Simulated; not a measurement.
# Rh2Si2Gd, PBE: a self-consistent calculation at fixed positions

Program: an electronic-structure code (development build), plane waves with its own PAW datasets. The cell is a known structure type with other elements put in, then strained and with its atoms displaced. It was generated, and needn't be a real material.

## Input

Lengths are in Å, energies in eV and positions fractional. Keys for the starting density, mixing and convergence are left out.

```yaml
crystal:
  lattice:
    - [0.003305, 4.12828, 0.017841]
    - [4.122769, 0.003305, 0.025088]
    - [2.033883, 2.04506, -4.746955]
  atoms:
    - { symbol: Rh, position: [0.737956, 0.267843, 0.486946] }
    - { symbol: Rh, position: [0.238216, 0.718014, 0.526629] }
    - { symbol: Si, position: [0.372246, 0.363356, 0.248046] }
    - { symbol: Si, position: [0.637889, 0.612333, 0.744806] }
    - { symbol: Gd, position: [0.971529, 0.017058, 0.994341] }
kpoints:
  mp_grid: { grid: [5, 5, 4], shift: [0.5, 0.0, 0.0] }
magnetization:
  spin_polarized: false
scf:
  occupations: { method: fermi_dirac }
  lower_state_search: "off"
hamiltonian:
  pseudopotentials: { kind: paw }
  xc: pbe
basis:
  ecutwfc: 420
```

## Result

- Free energy: -23407.5395 eV per cell, -4681.5079 eV per atom (its zero depends on the PAW datasets)
- Energy extrapolated to zero smearing: -23407.0995 eV per cell
- Valence electrons: 60
- k-points at the start of the run: 51
- Spin: not polarised

Electrons near each atom are the smooth valence density's integral over a sphere (radii in Å: Rh 1.40, Si 1.40, Gd 1.40). The spheres may overlap, only waves up to 11 Å⁻¹ are summed, and the values aren't ionic charges.

| Atom | Electrons |
|---|---|
| Rh 1 | 16.63 |
| Rh 2 | 16.63 |
| Si 3 | 3.89 |
| Si 4 | 4.07 |
| Gd 5 | 15.90 |

Long-wave Fourier components of the smooth valence density, as its integral over the cell times exp(-iG·r), in electrons:

| h k l | d, Å | Re | Im |
|---|---|---|---|
| 0 0 1 | 4.768 | -13.7 | 1.70 |
| 0 1 0 | 3.801 | 5.89 | -1.73 |
| 1 0 0 | 3.800 | 9.87 | 2.33 |
| 1 0 1 | 3.776 | 12.7 | 2.81 |
| 0 1 1 | 3.767 | 10.7 | -1.16 |
| 1 1 1 | 2.919 | -8.70 | -0.37 |
| 1 -1 0 | 2.915 | -8.88 | 2.02 |
| 0 1 -1 | 2.532 | 14.7 | -0.78 |
| 1 0 -1 | 2.529 | 7.44 | 0.96 |
| 1 0 2 | 2.508 | 4.86 | 2.24 |
| 1 1 0 | 2.506 | 26.3 | 2.75 |
| 0 1 2 | 2.503 | 11.3 | -0.30 |
| 1 -1 1 | 2.490 | 25.4 | 2.57 |
| 1 -1 -1 | 2.484 | 26.1 | 3.49 |

This state isn't known to be the ground state.
